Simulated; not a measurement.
# Ba2CaMoO6, a composed functional: a self-consistent calculation at fixed positions

Program: an electronic-structure code (development build), plane waves with its own PAW datasets. The cell is a slab in vacuum. It was generated, and needn't be a real material.

## Input

Lengths are in Å, energies in eV and positions fractional. Keys for the starting density, mixing and convergence are left out.

```yaml
crystal:
  lattice:
    - [5.978456, 0.0, 0.0]
    - [2.77958, -5.315466, 0.0]
    - [0.0, 0.0, 17.620791]
  atoms:
    - { symbol: Ba, position: [0.591678, 0.480633, 0.234853] }
    - { symbol: Ba, position: [0.873272, 0.859068, 0.096939] }
    - { symbol: Ca, position: [0.254798, 0.173219, 0.15933] }
    - { symbol: Mo, position: [0.516076, 0.573701, 0.02131] }
    - { symbol: O, position: [0.382756, 0.385052, 0.08057] }
    - { symbol: O, position: [0.548614, 0.006412, 0.249518] }
    - { symbol: O, position: [0.039037, 0.956072, 0.237188] }
    - { symbol: O, position: [0.794924, 0.432973, 0.072621] }
    - { symbol: O, position: [0.990949, 0.546876, 0.247994] }
    - { symbol: O, position: [0.37722, 0.828958, 0.10322] }
kpoints:
  mp_grid: { grid: [4, 4, 1], shift: [0.0, 0.5, 0.0] }
magnetization:
  spin_polarized: true
scf:
  occupations: { method: fermi_dirac }
hamiltonian:
  pseudopotentials: { kind: paw }
  xc: { exchange: r2scan, correlation: pbe }
basis:
  ecutwfc: 500
```

## Result

- Free energy: -22126.4708 eV per cell, -2212.6471 eV per atom (its zero depends on the PAW datasets)
- Energy extrapolated to zero smearing: -22126.4148 eV per cell
- Valence electrons: 80
- k-points at the start of the run: 8
- Spin: collinear
- Total spin moment of the cell: about 0.0 μB

Electrons near each atom are the smooth valence density's integral over a sphere (radii in Å: Ba 1.40, Ca 1.40, Mo 1.40, O 0.95). The spheres may overlap, only waves up to 11 Å⁻¹ are summed, and the values aren't ionic charges. The spin moments are the program's own, from other spheres that don't overlap.

| Atom | Electrons | Spin moment, μB |
|---|---|---|
| Ba 1 | 7.30 | -0.01 |
| Ba 2 | 7.31 | -0.02 |
| Ca 3 | 8.70 | 0.00 |
| Mo 4 | 13.26 | -0.86 |
| O 5 | 5.68 | -0.04 |
| O 6 | 5.41 | 0.79 |
| O 7 | 5.36 | 0.94 |
| O 8 | 5.80 | -0.02 |
| O 9 | 5.38 | 0.89 |
| O 10 | 5.71 | -0.01 |

Long-wave Fourier components of the smooth valence density, as its integral over the cell times exp(-iG·r), in electrons:

| h k l | d, Å | Re | Im |
|---|---|---|---|
| 0 0 1 | 17.621 | 43.4 | -52.2 |
| 0 0 2 | 8.810 | -6.37 | -37.7 |
| 0 0 3 | 5.874 | -3.68 | -5.41 |
| 0 1 0 | 5.316 | -9.62 | 4.21 |
| 1 0 0 | 5.298 | -13.2 | -0.30 |
| 1 1 0 | 5.122 | 4.92 | -7.66 |
| 0 1 1 | 5.089 | -10.8 | 3.11 |
| 0 1 -1 | 5.089 | -10.9 | 4.56 |
| 1 0 1 | 5.074 | -14.3 | 1.66 |
| 1 0 -1 | 5.074 | -11.4 | -3.31 |
| 1 1 1 | 4.919 | 5.79 | -4.08 |
| 1 1 -1 | 4.919 | 10.3 | -10.1 |
| 0 1 2 | 4.551 | -13.8 | 5.72 |
| 0 1 -2 | 4.551 | -12.7 | 3.33 |

This state isn't known to be the ground state.
